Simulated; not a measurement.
# OTb2H, PBE +U: a self-consistent calculation at fixed positions

Program: an electronic-structure code (development build), plane waves with its own PAW datasets. The cell is a known structure type with other elements put in, at an estimated volume. It was generated, and needn't be a real material.

## Input

Lengths are in Å, energies in eV and positions fractional. Keys for the starting density, mixing and convergence are left out.

```yaml
crystal:
  lattice:
    - [3.6873539, 0.0, 0.0]
    - [-1.84367645, 3.19334363, 0.0]
    - [0.0, -2.12889243, 6.25641152]
  atoms:
    - { symbol: O, position: [0.5, 0.0, 0.5] }
    - { symbol: Tb, position: [0.24004, 0.48008, 0.72012] }
    - { symbol: Tb, position: [0.75996, 0.51992, 0.27988] }
    - { symbol: H, position: [0.0, 0.0, 0.0] }
kpoints:
  mp_grid: { grid: [6, 6, 3], shift: [0.0, 0.5, 0.0] }
magnetization:
  spin_polarized: true
scf:
  occupations: { method: gaussian, width: 0.2596 }
hamiltonian:
  pseudopotentials: { kind: paw }
  xc: pbe
  hubbard:
    projectors: all-electron-ortho-atomic
    sites: [{ species: Tb, l: f, u_eff: 5.31 }]
basis:
  ecutwfc: 420
```

## Result

- Free energy: -20472.9593 eV per cell, -5118.2398 eV per atom (its zero depends on the PAW datasets)
- Energy extrapolated to zero smearing: -20472.9205 eV per cell
- Valence electrons: 45
- k-points at the start of the run: 54 (the crystal's symmetry wasn't imposed)
- Spin: collinear
- Total spin moment of the cell: about 12.8 μB

Electrons near each atom are the smooth valence density's integral over a sphere (radii in Å: O 0.95, Tb 1.40, H 0.66). The spheres may overlap, only waves up to 11 Å⁻¹ are summed, and the values aren't ionic charges. The spin moments are the program's own, from other spheres that don't overlap.

| Atom | Electrons | Spin moment, μB |
|---|---|---|
| O 1 | 5.59 | -0.02 |
| Tb 2 | 16.67 | 6.04 |
| Tb 3 | 16.67 | 6.04 |
| H 4 | 0.56 | 0.03 |

Long-wave Fourier components of the smooth valence density, as its integral over the cell times exp(-iG·r), in electrons:

| h k l | d, Å | Re | Im |
|---|---|---|---|
| 0 0 1 | 6.256 | -10.8 | 0.00 |
| 0 1 -1 | 3.148 | -2.36 | 0.00 |
| 1 0 0 | 3.148 | -2.36 | 0.00 |
| 1 -1 0 | 3.148 | -2.36 | 0.00 |
| 0 0 2 | 3.128 | -16.7 | 0.00 |
| 0 1 0 | 3.023 | -17.7 | 0.00 |
| 1 0 -1 | 3.023 | -17.7 | 0.00 |
| 1 -1 1 | 3.023 | -17.7 | 0.00 |
| 1 0 1 | 2.640 | 24.6 | 0.00 |
| 1 -1 -1 | 2.640 | 24.6 | 0.00 |
| 0 1 -2 | 2.640 | 24.6 | 0.00 |
| 0 1 1 | 2.432 | 2.65 | 0.00 |
| 1 0 -2 | 2.432 | 2.65 | -0.01 |
| 1 -1 2 | 2.432 | 2.65 | -0.01 |

This state isn't known to be the ground state. An open f shell has many self-consistent states, and a run often ends in a higher one.
